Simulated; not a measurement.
# CoS4Mo2, r2SCAN: a self-consistent calculation at fixed positions

Program: an electronic-structure code (development build), plane waves with its own PAW datasets. The cell is a slab in vacuum. It was generated, and needn't be a real material.

## Input

Lengths are in Å, energies in eV and positions fractional. Keys for the starting density, mixing and convergence are left out.

```yaml
crystal:
  lattice:
    - [6.639268, 0.0, 0.0]
    - [-2.565786, 5.160167, 0.0]
    - [0.0, 0.0, 11.515164]
  atoms:
    - { symbol: Co, position: [0.932279, 0.973402, 0.140055] }
    - { symbol: S, position: [0.600482, 0.967275, 0.218008] }
    - { symbol: S, position: [0.251129, 0.967466, 0.034793] }
    - { symbol: S, position: [0.117316, 0.387278, 0.161847] }
    - { symbol: S, position: [0.740168, 0.525608, 0.113882] }
    - { symbol: Mo, position: [0.40196, 0.262657, 0.208264] }
    - { symbol: Mo, position: [0.468647, 0.72033, 0.077296] }
kpoints:
  mp_grid: { grid: [3, 4, 1], shift: [0.5, 0.0, 0.0] }
magnetization:
  spin_polarized: false
scf:
  occupations: { method: fermi_dirac }
  lower_state_search: "off"
hamiltonian:
  pseudopotentials: { kind: paw }
  xc: r2scan
basis:
  ecutwfc: 500
```

## Result

- Free energy: -18687.7647 eV per cell, -2669.6807 eV per atom (its zero depends on the PAW datasets)
- Energy extrapolated to zero smearing: -18687.6450 eV per cell
- Valence electrons: 69
- k-points at the start of the run: 7
- Spin: not polarised

Electrons near each atom are the smooth valence density's integral over a sphere (radii in Å: Co 1.39, S 1.32, Mo 1.40). The spheres may overlap, only waves up to 11 Å⁻¹ are summed, and the values aren't ionic charges.

| Atom | Electrons |
|---|---|
| Co 1 | 16.72 |
| S 2 | 5.64 |
| S 3 | 5.29 |
| S 4 | 5.49 |
| S 5 | 5.38 |
| Mo 6 | 12.56 |
| Mo 7 | 12.80 |

Long-wave Fourier components of the smooth valence density, as the integral over the cell of the density times exp(-iG·r), in electrons:

| h k l | d, Å | Re | Im |
|---|---|---|---|
| 0 0 1 | 11.515 | 39.8 | -47.2 |
| 1 0 0 | 5.945 | -7.30 | -2.98 |
| 0 0 2 | 5.758 | -7.96 | -43.8 |
| 1 0 1 | 5.282 | -2.81 | 2.43 |
| 1 0 -1 | 5.282 | -2.07 | -5.97 |
| 1 -1 0 | 5.211 | 18.1 | 5.38 |
| 0 1 0 | 5.160 | 12.9 | 1.96 |
| 1 -1 1 | 4.748 | 13.2 | -9.64 |
| 1 -1 -1 | 4.748 | 6.61 | 19.8 |
| 0 1 1 | 4.709 | 3.20 | -0.92 |
| 0 1 -1 | 4.709 | 11.6 | 16.9 |
| 1 0 2 | 4.136 | 2.58 | -2.62 |
| 1 0 -2 | 4.136 | -1.28 | 0.35 |
| 1 -1 2 | 3.864 | 1.03 | -12.6 |

This state isn't known to be the ground state. Spin polarisation was switched off, and a magnetic state may lie much lower.
